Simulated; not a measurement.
# Mg4O4H4F4, a composed functional: a self-consistent calculation at fixed positions

Program: an electronic-structure code (development build), plane waves with its own PAW datasets. The cell is strained, with displaced atoms. It was generated, and needn't be a real material.

## Input

Lengths are in Å, energies in eV and positions fractional. Keys for the starting density, mixing and convergence are left out.

```yaml
crystal:
  lattice:
    - [10.326359, -0.11607, 0.198962]
    - [-0.035203, 2.93744, 0.061036]
    - [0.091841, 0.092895, 4.445169]
  atoms:
    - { symbol: Mg, position: [0.131711, 0.746256, 0.50768] }
    - { symbol: Mg, position: [0.366693, 0.231748, 0.008925] }
    - { symbol: Mg, position: [0.630896, 0.752308, 0.991146] }
    - { symbol: Mg, position: [0.866312, 0.242471, 0.494049] }
    - { symbol: O, position: [0.451365, 0.745958, 0.783472] }
    - { symbol: O, position: [0.048734, 0.253258, 0.278234] }
    - { symbol: O, position: [0.949963, 0.752162, 0.727169] }
    - { symbol: O, position: [0.546952, 0.249969, 0.215247] }
    - { symbol: H, position: [0.926788, 0.750837, 0.917448] }
    - { symbol: H, position: [0.572331, 0.26057, 0.420027] }
    - { symbol: H, position: [0.425981, 0.745621, 0.590829] }
    - { symbol: H, position: [0.078718, 0.24872, 0.084172] }
    - { symbol: F, position: [0.207166, 0.24881, 0.746852] }
    - { symbol: F, position: [0.293214, 0.734749, 0.247701] }
    - { symbol: F, position: [0.704567, 0.246499, 0.751575] }
    - { symbol: F, position: [0.796076, 0.739463, 0.255138] }
kpoints:
  mp_grid: { grid: [2, 6, 4], shift: [0.5, 0.5, 0.5] }
magnetization:
  spin_polarized: false
scf:
  occupations: { method: cold, width: 0.2298 }
  lower_state_search: "off"
hamiltonian:
  pseudopotentials: { kind: paw }
  xc:
    exchange: { pbe: { weight: 1.0, kappa: 1.202, mu: 0.1743 } }
    correlation: { pbe: { weight: 1.0, beta: 0.0768 } }
basis:
  ecutwfc: 420
```

## Result

- Free energy: -13225.3000 eV per cell, -826.5813 eV per atom (its zero depends on the PAW datasets)
- Energy extrapolated to zero smearing: -13225.3000 eV per cell
- Valence electrons: 96
- k-points at the start of the run: 24
- Spin: not polarised

Electrons near each atom are the smooth valence density's integral over a sphere (radii in Å: Mg 1.40, O 0.95, H 0.66, F 0.96). The spheres may overlap, only waves up to 11 Å⁻¹ are summed, and the values aren't ionic charges.

| Atom | Electrons |
|---|---|
| Mg 1 | 10.00 |
| Mg 2 | 10.14 |
| Mg 3 | 10.13 |
| Mg 4 | 10.03 |
| O 5 | 6.03 |
| O 6 | 6.01 |
| O 7 | 6.05 |
| O 8 | 5.97 |
| H 9 | 1.36 |
| H 10 | 1.08 |
| H 11 | 1.24 |
| H 12 | 1.24 |
| F 13 | 6.79 |
| F 14 | 6.80 |
| F 15 | 6.80 |
| F 16 | 6.79 |

Long-wave Fourier components of the smooth valence density, as its integral over the cell times exp(-iG·r), in electrons:

| h k l | d, Å | Re | Im |
|---|---|---|---|
| 1 0 0 | 10.318 | -0.08 | -0.13 |
| 2 0 0 | 5.159 | -5.04 | 0.19 |
| 0 0 1 | 4.440 | 0.40 | 0.17 |
| 1 0 1 | 4.140 | -23.8 | -0.38 |
| 1 0 -1 | 4.019 | -23.0 | -0.07 |
| 3 0 0 | 3.439 | -0.41 | 0.46 |
| 2 0 1 | 3.435 | 2.35 | -0.02 |
| 2 0 -1 | 3.299 | -1.01 | 0.10 |
| 0 1 0 | 2.935 | 0.16 | 0.04 |
| 1 -1 0 | 2.841 | -0.31 | 0.00 |
| 1 1 0 | 2.805 | -0.38 | 0.30 |
| 3 0 1 | 2.774 | 20.2 | 0.98 |
| 3 0 -1 | 2.667 | 20.6 | 0.26 |
| 4 0 0 | 2.579 | -12.2 | -0.64 |

This state isn't known to be the ground state.
